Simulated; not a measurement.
# Ge4Ba2, a composed functional: a self-consistent calculation at fixed positions

Program: an electronic-structure code (development build), plane waves with its own PAW datasets. The cell is strained, with displaced atoms. It was generated, and needn't be a real material.

## Input

Lengths are in Å, energies in eV and positions fractional. Keys for the starting density, mixing and convergence are left out.

```yaml
crystal:
  lattice:
    - [-0.047218, 4.709873, -0.184771]
    - [4.74331, -0.047218, -0.057399]
    - [2.436732, 2.616814, -7.106132]
  atoms:
    - { symbol: Ge, position: [0.43237, 0.420552, 0.151342] }
    - { symbol: Ge, position: [0.1624, 0.653627, 0.671074] }
    - { symbol: Ge, position: [0.336306, 0.846599, 0.333393] }
    - { symbol: Ge, position: [0.572139, 0.582719, 0.828968] }
    - { symbol: Ba, position: [0.007598, 0.983851, 0.00665] }
    - { symbol: Ba, position: [0.736092, 0.248685, 0.505056] }
kpoints:
  mp_grid: { grid: [3, 2, 2], shift: [0, 0, 0] }
magnetization:
  spin_polarized: false
scf:
  occupations: { method: cold, width: 0.0423 }
hamiltonian:
  pseudopotentials: { kind: paw }
  xc: { preset: r2scan0, exx: 0.064 }
basis:
  ecutwfc: 500
```

## Result

The hybrid ran on the mesh above. Its free energy and density were then corrected to a 4×4×3 mesh, by adding the change that an r2SCAN run showed between the two meshes.

- Free energy: -29142.6152 eV per cell, -4857.1025 eV per atom (its zero depends on the PAW datasets)
- Valence electrons: 76
- k-points at the start of the run: 8
- Spin: not polarised

Electrons near each atom are the smooth valence density's integral over a sphere (radii in Å: Ge 1.40, Ba 1.40). The spheres may overlap, only waves up to 11 Å⁻¹ are summed, and the values aren't ionic charges.

| Atom | Electrons |
|---|---|
| Ge 1 | 13.09 |
| Ge 2 | 13.07 |
| Ge 3 | 13.04 |
| Ge 4 | 13.15 |
| Ba 5 | 7.41 |
| Ba 6 | 7.39 |

Long-wave Fourier components of the smooth valence density, as its integral over the cell times exp(-iG·r), in electrons:

| h k l | d, Å | Re | Im |
|---|---|---|---|
| 0 0 1 | 6.967 | 1.04 | 0.93 |
| 1 0 1 | 4.564 | -13.2 | 12.9 |
| 0 1 1 | 4.525 | -14.7 | -15.7 |
| 0 1 0 | 4.453 | -14.4 | 14.0 |
| 1 0 0 | 4.347 | -15.5 | -14.0 |
| 0 0 2 | 3.483 | -11.6 | -1.47 |
| 1 0 2 | 3.444 | 4.44 | 3.82 |
| 1 -1 0 | 3.374 | -0.02 | -1.12 |
| 0 1 2 | 3.362 | 2.74 | -2.98 |
| 1 1 1 | 3.302 | 0.06 | 0.75 |
| 0 1 -1 | 3.276 | 2.66 | 6.47 |
| 1 0 -1 | 3.178 | 1.77 | -4.23 |
| 1 -1 1 | 3.084 | 24.9 | -0.06 |
| 1 1 2 | 3.074 | 27.5 | 0.67 |

This state isn't known to be the ground state.
